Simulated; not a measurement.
# O9Mo2NaCa3, r2SCAN: a self-consistent calculation at fixed positions

Program: an electronic-structure code (development build), plane waves with its own PAW datasets. The cell is a crystal's, with a point defect. It was generated, and needn't be a real material.

## Input

Lengths are in Å, energies in eV and positions fractional. Keys for the starting density, mixing and convergence are left out.

```yaml
crystal:
  lattice:
    - [2.76082, 4.799725, -0.031459]
    - [-2.76754, 4.803605, -0.043831]
    - [-2.748272, 1.542664, 7.58077]
  atoms:
    - { symbol: O, position: [0.163973, 0.051897, 0.316459] }
    - { symbol: O, position: [0.783078, 0.849097, 0.315041] }
    - { symbol: O, position: [0.36093, 0.479816, 0.314746] }
    - { symbol: O, position: [0.219066, 0.94958, 0.68666] }
    - { symbol: O, position: [0.631483, 0.156543, 0.68812] }
    - { symbol: O, position: [0.838948, 0.518836, 0.688266] }
    - { symbol: O, position: [0.26401, 0.74102, 0.000971] }
    - { symbol: O, position: [0.010767, 0.264104, 0.001466] }
    - { symbol: O, position: [0.748488, 0.001746, 0.002065] }
    - { symbol: Mo, position: [0.06469, 0.864241, 0.201823] }
    - { symbol: Mo, position: [0.936871, 0.127182, 0.805463] }
    - { symbol: Na, position: [0.79684, 0.392777, 0.398275] }
    - { symbol: Ca, position: [0.377576, 0.256429, 0.105607] }
    - { symbol: Ca, position: [0.62815, 0.733807, 0.89195] }
    - { symbol: Ca, position: [0.495153, 2.8e-05, 0.501012] }
kpoints:
  mp_grid: { grid: [4, 4, 3], shift: [0.0, 0.0, 0.5] }
magnetization:
  spin_polarized: false
scf:
  occupations: { method: gaussian, width: 0.053 }
  lower_state_search: "off"
hamiltonian:
  pseudopotentials: { kind: paw }
  xc: r2scan
total_charge: 1
basis:
  ecutwfc: 500
```

## Result

- Free energy: -22029.2404 eV per cell, -1468.6160 eV per atom (its zero depends on the PAW datasets)
- Energy extrapolated to zero smearing: -22029.2404 eV per cell
- Valence electrons: 120
- k-points at the start of the run: 26
- Spin: not polarised

Electrons near each atom are the smooth valence density's integral over a sphere (radii in Å: O 0.95, Mo 1.40, Na 1.40, Ca 1.40). The spheres may overlap, only waves up to 11 Å⁻¹ are summed, and the values aren't ionic charges.

| Atom | Electrons |
|---|---|
| O 1 | 5.75 |
| O 2 | 5.75 |
| O 3 | 5.77 |
| O 4 | 5.73 |
| O 5 | 5.72 |
| O 6 | 5.72 |
| O 7 | 5.78 |
| O 8 | 5.75 |
| O 9 | 5.80 |
| Mo 10 | 13.57 |
| Mo 11 | 13.56 |
| Na 12 | 8.37 |
| Ca 13 | 8.76 |
| Ca 14 | 8.73 |
| Ca 15 | 8.73 |

Long-wave Fourier components of the smooth valence density, as its integral over the cell times exp(-iG·r), in electrons:

| h k l | d, Å | Re | Im |
|---|---|---|---|
| 0 0 1 | 7.599 | 9.84 | -4.92 |
| 1 1 0 | 4.713 | 9.94 | -7.56 |
| 1 0 0 | 4.682 | 8.79 | 6.50 |
| 0 1 1 | 4.680 | 9.39 | 6.85 |
| 0 1 0 | 4.438 | 24.1 | -4.62 |
| 1 0 -1 | 4.421 | 23.5 | -3.84 |
| 1 1 1 | 4.400 | 24.2 | 4.24 |
| 0 0 2 | 3.799 | -8.56 | 7.58 |
| 1 1 -1 | 3.701 | -8.44 | 6.98 |
| 1 0 1 | 3.659 | -6.91 | -6.66 |
| 0 1 2 | 3.648 | -7.40 | -7.02 |
| 0 1 -1 | 3.323 | -1.32 | 0.16 |
| 1 0 -2 | 3.308 | -0.97 | -1.23 |
| 1 1 2 | 3.280 | -0.43 | 0.82 |

This state isn't known to be the ground state.
